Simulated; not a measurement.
# F6TbNdRb2, PBE +U: a self-consistent calculation at fixed positions

Program: an electronic-structure code (development build), plane waves with its own PAW datasets. The cell is a known structure type with other elements put in, at an estimated volume. It was generated, and needn't be a real material.

## Input

Lengths are in Å, energies in eV and positions fractional. Keys for the starting density, mixing and convergence are left out.

```yaml
crystal:
  lattice:
    - [0.0, 4.46768261, 4.46768261]
    - [4.46768261, 0.0, 4.46768261]
    - [4.46768261, 4.46768261, 0.0]
  atoms:
    - { symbol: F, position: [0.756, 0.244, 0.244] }
    - { symbol: F, position: [0.244, 0.756, 0.244] }
    - { symbol: F, position: [0.244, 0.756, 0.756] }
    - { symbol: F, position: [0.756, 0.244, 0.756] }
    - { symbol: F, position: [0.244, 0.244, 0.756] }
    - { symbol: F, position: [0.756, 0.756, 0.244] }
    - { symbol: Tb, position: [0.5, 0.5, 0.5], spin: 6.0 }
    - { symbol: Nd, position: [0.0, 0.0, 0.0], spin: -3.0 }
    - { symbol: Rb, position: [0.25, 0.25, 0.25] }
    - { symbol: Rb, position: [0.75, 0.75, 0.75] }
kpoints:
  mp_grid: { grid: [4, 4, 4], shift: [0.0, 0.0, 0.0] }
magnetization:
  spin_polarized: true
scf:
  occupations: { method: fermi_dirac }
hamiltonian:
  pseudopotentials: { kind: paw }
  xc: pbe
  hubbard:
    projectors: all-electron-ortho-atomic
    sites:
      - { species: Nd, l: f, u_eff: 2.26 }
      - { species: Tb, l: f, u_eff: 3.25 }
basis:
  ecutwfc: 420
```

## Result

- Free energy: -28672.1356 eV per cell, -2867.2136 eV per atom (its zero depends on the PAW datasets)
- Energy extrapolated to zero smearing: -28672.0613 eV per cell
- Valence electrons: 93
- k-points at the start of the run: 36 (the crystal's symmetry wasn't imposed)
- Spin: collinear
- Total spin moment of the cell: about 1.7 μB

Electrons near each atom are the smooth valence density's integral over a sphere (radii in Å: F 0.96, Tb 1.40, Nd 1.40, Rb 1.40). The spheres may overlap, only waves up to 11 Å⁻¹ are summed, and the values aren't ionic charges. The spin moments are the program's own, from other spheres that don't overlap.

| Atom | Electrons | Spin moment, μB |
|---|---|---|
| F 1 | 6.75 | 0.00 |
| F 2 | 6.75 | 0.00 |
| F 3 | 6.75 | 0.00 |
| F 4 | 6.75 | 0.00 |
| F 5 | 6.75 | 0.00 |
| F 6 | 6.75 | 0.00 |
| Tb 7 | 17.04 | 5.11 |
| Nd 8 | 12.05 | -3.23 |
| Rb 9 | 7.47 | 0.00 |
| Rb 10 | 7.47 | 0.00 |

Long-wave Fourier components of the smooth valence density, as its integral over the cell times exp(-iG·r), in electrons:

| h k l | d, Å | Re | Im |
|---|---|---|---|
| 0 0 1 | 5.159 | -3.61 | 0.00 |
| 0 1 0 | 5.159 | -3.61 | 0.00 |
| 1 0 0 | 5.159 | -3.61 | 0.00 |
| 1 1 1 | 5.159 | -3.61 | 0.00 |
| 0 1 1 | 4.468 | 25.1 | 0.00 |
| 1 0 1 | 4.468 | 25.1 | 0.00 |
| 1 1 0 | 4.468 | 25.1 | 0.00 |
| 0 1 -1 | 3.159 | 17.0 | 0.00 |
| 1 0 -1 | 3.159 | 17.0 | 0.00 |
| 1 1 2 | 3.159 | 17.0 | 0.00 |
| 1 -1 0 | 3.159 | 17.0 | 0.00 |
| 1 2 1 | 3.159 | 17.0 | 0.00 |
| 2 1 1 | 3.159 | 17.0 | 0.00 |
| 0 1 2 | 2.694 | -5.32 | 0.00 |

This state isn't known to be the ground state. An open f shell has many self-consistent states, and a run often ends in a higher one.
